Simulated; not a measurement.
# C2SOH6, B3LYP: a self-consistent calculation at fixed positions

Program: an electronic-structure code (development build), plane waves with its own PAW datasets. The system is an isolated atom, molecule or cluster in a periodic box.

## Input

Lengths are in Å, energies in eV and positions fractional. Keys for the starting density, mixing and convergence are left out.

```yaml
crystal:
  lattice:
    - [12.892515, 0.0, 0.0]
    - [0.0, 12.777874, 0.0]
    - [0.0, 0.0, 11.790287]
  atoms:
    - { symbol: C, position: [0.394822051, 0.442614954, 0.550911315] }
    - { symbol: S, position: [0.532712511, 0.453466148, 0.588401212] }
    - { symbol: C, position: [0.547823194, 0.58131573, 0.526826054] }
    - { symbol: O, position: [0.6443258, 0.591966551, 0.46463152] }
    - { symbol: H, position: [0.378209632, 0.467502116, 0.475251912] }
    - { symbol: H, position: [0.376474262, 0.358865249, 0.553917305] }
    - { symbol: H, position: [0.3556742, 0.481289456, 0.611075178] }
    - { symbol: H, position: [0.485583555, 0.597255747, 0.460162307] }
    - { symbol: H, position: [0.549549113, 0.641134751, 0.585741646] }
    - { symbol: H, position: [0.640274869, 0.560045854, 0.388924822] }
kpoints:
  mp_grid: { grid: [1, 1, 1], shift: [0, 0, 0] }
magnetization:
  spin_polarized: false
scf:
  occupations: { method: fermi_dirac }
hamiltonian:
  pseudopotentials: { kind: paw }
  xc: b3lyp
basis:
  ecutwfc: 420
```

## Result

- Free energy: -2076.4977 eV per cell, -207.6498 eV per atom (its zero depends on the PAW datasets)
- Valence electrons: 26
- k-points at the start of the run: 1
- Spin: not polarised

Electrons near each atom are the smooth valence density's integral over a sphere (radii in Å: C 1.06, S 1.32, O 0.95, H 0.66). The spheres may overlap, only waves up to 11 Å⁻¹ are summed, and the values aren't ionic charges.

| Atom | Electrons |
|---|---|
| C 1 | 4.72 |
| S 2 | 5.67 |
| C 3 | 4.61 |
| O 4 | 5.93 |
| H 5 | 1.05 |
| H 6 | 0.87 |
| H 7 | 1.01 |
| H 8 | 0.84 |
| H 9 | 0.97 |
| H 10 | 1.01 |

Long-wave Fourier components of the smooth valence density, as its integral over the cell times exp(-iG·r), in electrons:

| h k l | d, Å | Re | Im |
|---|---|---|---|
| 1 0 0 | 12.893 | -20.5 | 3.60 |
| 0 1 0 | 12.778 | -22.3 | 2.68 |
| 0 0 1 | 11.790 | -23.2 | 4.09 |
| 1 1 0 | 9.076 | 12.8 | -4.54 |
| 1 -1 0 | 9.076 | 22.3 | -1.01 |
| 1 0 1 | 8.701 | 20.0 | -7.31 |
| 1 0 -1 | 8.701 | 16.4 | 0.61 |
| 0 1 1 | 8.665 | 21.7 | -6.43 |
| 0 1 -1 | 8.665 | 17.9 | 0.90 |
| 1 1 1 | 7.192 | -14.0 | 8.21 |
| 1 1 -1 | 7.192 | -8.23 | 0.71 |
| 1 -1 1 | 7.192 | -20.2 | 4.00 |
| 1 -1 -1 | 7.192 | -19.8 | -2.58 |
| 2 0 0 | 6.446 | 8.21 | -4.64 |

This state isn't known to be the ground state.
